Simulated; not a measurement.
# Co2O6Sr2, PBE +U: a self-consistent calculation at fixed positions

Program: an electronic-structure code (development build), plane waves with its own PAW datasets. The cell is a known structure type with other elements put in, at an estimated volume. It was generated, and needn't be a real material.

## Input

Lengths are in Å, energies in eV and positions fractional. Keys for the starting density, mixing and convergence are left out.

```yaml
crystal:
  lattice:
    - [0.0, 3.78731254, 3.78731254]
    - [3.78731254, 0.0, 3.78731254]
    - [3.78731254, 3.78731254, 0.0]
  atoms:
    - { symbol: Co, position: [0.0, 0.0, 0.0], spin: 5.0 }
    - { symbol: Co, position: [0.5, 0.5, 0.5], spin: -5.0 }
    - { symbol: O, position: [0.75, 0.25, 0.25] }
    - { symbol: O, position: [0.25, 0.75, 0.75] }
    - { symbol: O, position: [0.25, 0.75, 0.25] }
    - { symbol: O, position: [0.75, 0.25, 0.75] }
    - { symbol: O, position: [0.25, 0.25, 0.75] }
    - { symbol: O, position: [0.75, 0.75, 0.25] }
    - { symbol: Sr, position: [0.25, 0.25, 0.25] }
    - { symbol: Sr, position: [0.75, 0.75, 0.75] }
kpoints:
  mp_grid: { grid: [4, 4, 4], shift: [0.0, 0.0, 0.0] }
magnetization:
  spin_polarized: true
scf:
  occupations: { method: fermi_dirac }
hamiltonian:
  pseudopotentials: { kind: paw }
  xc: pbe
  hubbard:
    projectors: all-electron-ortho-atomic
    sites: [{ species: Co, l: d, u_eff: 3.64 }]
basis:
  ecutwfc: 420
```

## Result

- Free energy: -20742.4965 eV per cell, -2074.2496 eV per atom (its zero depends on the PAW datasets)
- Energy extrapolated to zero smearing: -20742.4231 eV per cell
- Valence electrons: 90
- k-points at the start of the run: 36 (the crystal's symmetry wasn't imposed)
- Spin: collinear
- Total spin moment of the cell: about 5.2 μB

Electrons near each atom are the smooth valence density's integral over a sphere (radii in Å: Co 1.39, O 0.95, Sr 1.40). The spheres may overlap, only waves up to 11 Å⁻¹ are summed, and the values aren't ionic charges. The spin moments are the program's own, from other spheres that don't overlap.

| Atom | Electrons | Spin moment, μB |
|---|---|---|
| Co 1 | 17.81 | 2.39 |
| Co 2 | 17.88 | 1.74 |
| O 3 | 5.67 | 0.11 |
| O 4 | 5.67 | 0.11 |
| O 5 | 5.67 | 0.11 |
| O 6 | 5.67 | 0.11 |
| O 7 | 5.67 | 0.09 |
| O 8 | 5.67 | 0.09 |
| Sr 9 | 8.12 | 0.01 |
| Sr 10 | 8.12 | 0.01 |

Long-wave Fourier components of the smooth valence density, as its integral over the cell times exp(-iG·r), in electrons:

| h k l | d, Å | Re | Im |
|---|---|---|---|
| 1 1 1 | 4.373 | -0.03 | 0.00 |
| 0 0 1 | 4.373 | -0.03 | 0.00 |
| 0 1 0 | 4.373 | -0.05 | 0.00 |
| 1 0 0 | 4.373 | -0.05 | 0.00 |
| 0 1 1 | 3.787 | 25.4 | 0.00 |
| 1 0 1 | 3.787 | 25.4 | 0.00 |
| 1 1 0 | 3.787 | 25.4 | 0.00 |
| 1 2 1 | 2.678 | 22.9 | 0.00 |
| 2 1 1 | 2.678 | 22.9 | 0.00 |
| 0 1 -1 | 2.678 | 22.9 | 0.00 |
| 1 0 -1 | 2.678 | 22.9 | 0.00 |
| 1 1 2 | 2.678 | 22.9 | 0.00 |
| 1 -1 0 | 2.678 | 22.9 | 0.00 |
| 0 1 2 | 2.284 | 0.03 | 0.00 |

This state isn't known to be the ground state.
